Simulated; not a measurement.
# Nb6InSn, r2SCAN: a self-consistent calculation at fixed positions

Program: an electronic-structure code (development build), plane waves with its own PAW datasets. The cell is a crystal's, with a point defect. It was generated, and needn't be a real material.

## Input

Lengths are in Å, energies in eV and positions fractional. Keys for the starting density, mixing and convergence are left out.

```yaml
crystal:
  lattice:
    - [5.248831, 0.003142, -0.083391]
    - [0.003142, 5.418454, 0.043272]
    - [-0.083391, 0.043272, 5.478375]
  atoms:
    - { symbol: Nb, position: [0.245762, 0.96186, 0.496471] }
    - { symbol: Nb, position: [0.512319, 0.735667, 0.997476] }
    - { symbol: Nb, position: [0.735264, 0.024928, 0.489521] }
    - { symbol: Nb, position: [0.514381, 0.254327, 0.979567] }
    - { symbol: Nb, position: [0.002863, 0.514868, 0.724771] }
    - { symbol: Nb, position: [0.973031, 0.517446, 0.248533] }
    - { symbol: In, position: [0.012133, 0.985742, 0.012497] }
    - { symbol: Sn, position: [0.486931, 0.523571, 0.498502] }
kpoints:
  mp_grid: { grid: [4, 4, 4], shift: [0.5, 0.5, 0.5] }
magnetization:
  spin_polarized: false
scf:
  occupations: { method: fermi_dirac, width: 0.0733 }
  lower_state_search: "off"
hamiltonian:
  pseudopotentials: { kind: paw }
  xc: r2scan
basis:
  ecutwfc: 500
```

## Result

- Free energy: -39032.5964 eV per cell, -4879.0746 eV per atom (its zero depends on the PAW datasets)
- Energy extrapolated to zero smearing: -39032.5146 eV per cell
- Valence electrons: 105
- k-points at the start of the run: 32
- Spin: not polarised

Electrons near each atom are the smooth valence density's integral over a sphere (radii in Å: Nb 1.40, In 1.40, Sn 1.40). The spheres may overlap, only waves up to 11 Å⁻¹ are summed, and the values aren't ionic charges.

| Atom | Electrons |
|---|---|
| Nb 1 | 11.42 |
| Nb 2 | 11.37 |
| Nb 3 | 11.34 |
| Nb 4 | 11.29 |
| Nb 5 | 11.34 |
| Nb 6 | 11.36 |
| In 7 | 11.77 |
| Sn 8 | 12.60 |

Long-wave Fourier components of the smooth valence density, as its integral over the cell times exp(-iG·r), in electrons:

| h k l | d, Å | Re | Im |
|---|---|---|---|
| 0 0 1 | 5.476 | -2.45 | -0.50 |
| 0 1 0 | 5.418 | -2.27 | 5.64 |
| 1 0 0 | 5.247 | -1.52 | 1.52 |
| 0 1 1 | 3.882 | 3.44 | -2.76 |
| 1 0 -1 | 3.849 | -0.70 | 3.47 |
| 0 1 -1 | 3.821 | 1.13 | -0.11 |
| 1 1 0 | 3.772 | 5.79 | 0.12 |
| 1 -1 0 | 3.766 | -1.21 | -2.44 |
| 1 0 1 | 3.731 | 2.96 | -0.14 |
| 1 -1 -1 | 3.153 | 5.12 | -2.38 |
| 1 1 -1 | 3.123 | 0.76 | 0.71 |
| 1 1 1 | 3.090 | -2.61 | -0.35 |
| 1 -1 1 | 3.056 | 4.09 | -3.79 |
| 0 0 2 | 2.738 | 26.6 | -0.14 |

This state isn't known to be the ground state.
